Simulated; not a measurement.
# O6La2V2, PBE +U: a self-consistent calculation at fixed positions

Program: an electronic-structure code (development build), plane waves with its own PAW datasets. The cell is strained, with displaced atoms. It was generated, and needn't be a real material.

## Input

Lengths are in Å, energies in eV and positions fractional. Keys for the starting density, mixing and convergence are left out.

```yaml
crystal:
  lattice:
    - [7.820828, -0.046194, -0.045711]
    - [-0.023097, 3.88913, -0.004775]
    - [-0.022856, -0.004775, 3.918492]
  atoms:
    - { symbol: O, position: [0.263227, 0.476321, 0.98997] }
    - { symbol: O, position: [0.749391, 0.515694, 0.019602] }
    - { symbol: O, position: [0.002625, 0.510888, 0.49516] }
    - { symbol: O, position: [0.497631, 0.492435, 0.489379] }
    - { symbol: O, position: [0.253598, 0.000131, 0.503601] }
    - { symbol: O, position: [0.740235, 0.98537, 0.50446] }
    - { symbol: La, position: [0.007054, 0.014628, 0.992069] }
    - { symbol: La, position: [0.494166, 0.006259, 0.009946] }
    - { symbol: V, position: [0.251925, 0.501469, 0.497875] }
    - { symbol: V, position: [0.746375, 0.487529, 0.483033] }
kpoints:
  mp_grid: { grid: [3, 5, 5], shift: [0.5, 0.0, 0.5] }
magnetization:
  spin_polarized: true
scf:
  occupations: { method: fermi_dirac }
hamiltonian:
  pseudopotentials: { kind: paw }
  xc: pbe
  hubbard:
    projectors: all-electron-ortho-atomic
    sites: [{ species: V, l: d, u_eff: 2.06 }]
basis:
  ecutwfc: 420
```

## Result

- Free energy: -21739.7789 eV per cell, -2173.9779 eV per atom (its zero depends on the PAW datasets)
- Energy extrapolated to zero smearing: -21739.7418 eV per cell
- Valence electrons: 84
- k-points at the start of the run: 38
- Spin: collinear
- Total spin moment of the cell: about 0.0 μB

Electrons near each atom are the smooth valence density's integral over a sphere (radii in Å: O 0.95, La 1.40, V 1.40). The spheres may overlap, only waves up to 11 Å⁻¹ are summed, and the values aren't ionic charges. The spin moments are the program's own, from other spheres that don't overlap.

| Atom | Electrons | Spin moment, μB |
|---|---|---|
| O 1 | 5.76 | -0.01 |
| O 2 | 5.75 | -0.02 |
| O 3 | 5.73 | 0.00 |
| O 4 | 5.76 | 0.01 |
| O 5 | 5.76 | 0.00 |
| O 6 | 5.74 | -0.01 |
| La 7 | 8.11 | 0.00 |
| La 8 | 8.14 | 0.00 |
| V 9 | 13.41 | -1.35 |
| V 10 | 13.39 | 1.30 |

Long-wave Fourier components of the smooth valence density, as its integral over the cell times exp(-iG·r), in electrons:

| h k l | d, Å | Re | Im |
|---|---|---|---|
| 1 0 0 | 7.820 | -1.44 | -0.92 |
| 0 0 1 | 3.918 | -18.1 | -1.79 |
| 2 0 0 | 3.910 | -18.0 | 0.11 |
| 0 1 0 | 3.889 | -18.1 | -1.12 |
| 1 0 -1 | 3.520 | -1.46 | -1.00 |
| 1 -1 0 | 3.499 | 1.21 | -0.65 |
| 1 0 1 | 3.487 | 2.02 | 0.53 |
| 1 1 0 | 3.466 | -0.60 | 0.04 |
| 2 0 -1 | 2.784 | 14.1 | 0.62 |
| 2 -1 0 | 2.774 | 13.8 | -0.87 |
| 0 1 -1 | 2.764 | 14.0 | -2.41 |
| 0 1 1 | 2.757 | 13.9 | 1.17 |
| 2 0 1 | 2.752 | 13.8 | 1.66 |
| 2 1 0 | 2.741 | 13.8 | -0.87 |

This state isn't known to be the ground state.
